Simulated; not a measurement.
# NdI4, r2SCAN: a self-consistent calculation at fixed positions

Program: an electronic-structure code (development build), plane waves with its own PAW datasets. The system is an isolated atom, molecule or cluster in a periodic box.

## Input

Lengths are in Å, energies in eV and positions fractional. Keys for the starting density, mixing and convergence are left out.

```yaml
crystal:
  lattice:
    - [13.579291, 0.0, 0.0]
    - [0.0, 13.009681, 0.0]
    - [0.0, 0.0, 13.051562]
  atoms:
    - { symbol: Nd, position: [0.517677557, 0.436890922, 0.458525182] }
    - { symbol: I, position: [0.559556519, 0.678674538, 0.496394838] }
    - { symbol: I, position: [0.692153178, 0.33927774, 0.320294364] }
    - { symbol: I, position: [0.307846822, 0.407260958, 0.341842465] }
    - { symbol: I, position: [0.508221165, 0.321325462, 0.679705636] }
kpoints:
  mp_grid: { grid: [1, 1, 1], shift: [0.0, 0.0, 0.0] }
magnetization:
  spin_polarized: false
scf:
  occupations: { method: fermi_dirac, width: 0.0162 }
  lower_state_search: standard
hamiltonian:
  pseudopotentials: { kind: paw }
  xc: r2scan
basis:
  ecutwfc: 500
```

## Result

- Free energy: -37457.6321 eV per cell, -7491.5264 eV per atom (its zero depends on the PAW datasets)
- Energy extrapolated to zero smearing: -37457.6012 eV per cell
- Valence electrons: 82
- k-points at the start of the run: 1
- Spin: not polarised

Electrons near each atom are the smooth valence density's integral over a sphere (radii in Å: Nd 1.40, I 1.40). The spheres may overlap, only waves up to 11 Å⁻¹ are summed, and the values aren't ionic charges.

| Atom | Electrons |
|---|---|
| Nd 1 | 11.25 |
| I 2 | 15.02 |
| I 3 | 15.02 |
| I 4 | 15.01 |
| I 5 | 15.01 |

Long-wave Fourier components of the smooth valence density, as its integral over the cell times exp(-iG·r), in electrons:

| h k l | d, Å | Re | Im |
|---|---|---|---|
| 1 0 0 | 13.579 | -56.7 | 8.35 |
| 0 0 1 | 13.052 | -52.1 | -17.6 |
| 0 1 0 | 13.010 | -48.8 | -28.1 |
| 1 0 1 | 9.410 | 39.9 | -6.81 |
| 1 0 -1 | 9.410 | 38.4 | -4.72 |
| 1 1 0 | 9.394 | 32.9 | 14.1 |
| 1 -1 0 | 9.394 | 32.1 | -13.3 |
| 0 1 1 | 9.214 | 24.3 | 22.6 |
| 0 1 -1 | 9.214 | 39.2 | -8.76 |
| 1 1 1 | 7.625 | -21.8 | -7.64 |
| 1 1 -1 | 7.625 | -18.0 | 6.63 |
| 1 -1 1 | 7.625 | -18.6 | 1.84 |
| 1 -1 -1 | 7.625 | -34.8 | 0.99 |
| 2 0 0 | 6.790 | 14.6 | -14.4 |

This state isn't known to be the ground state.
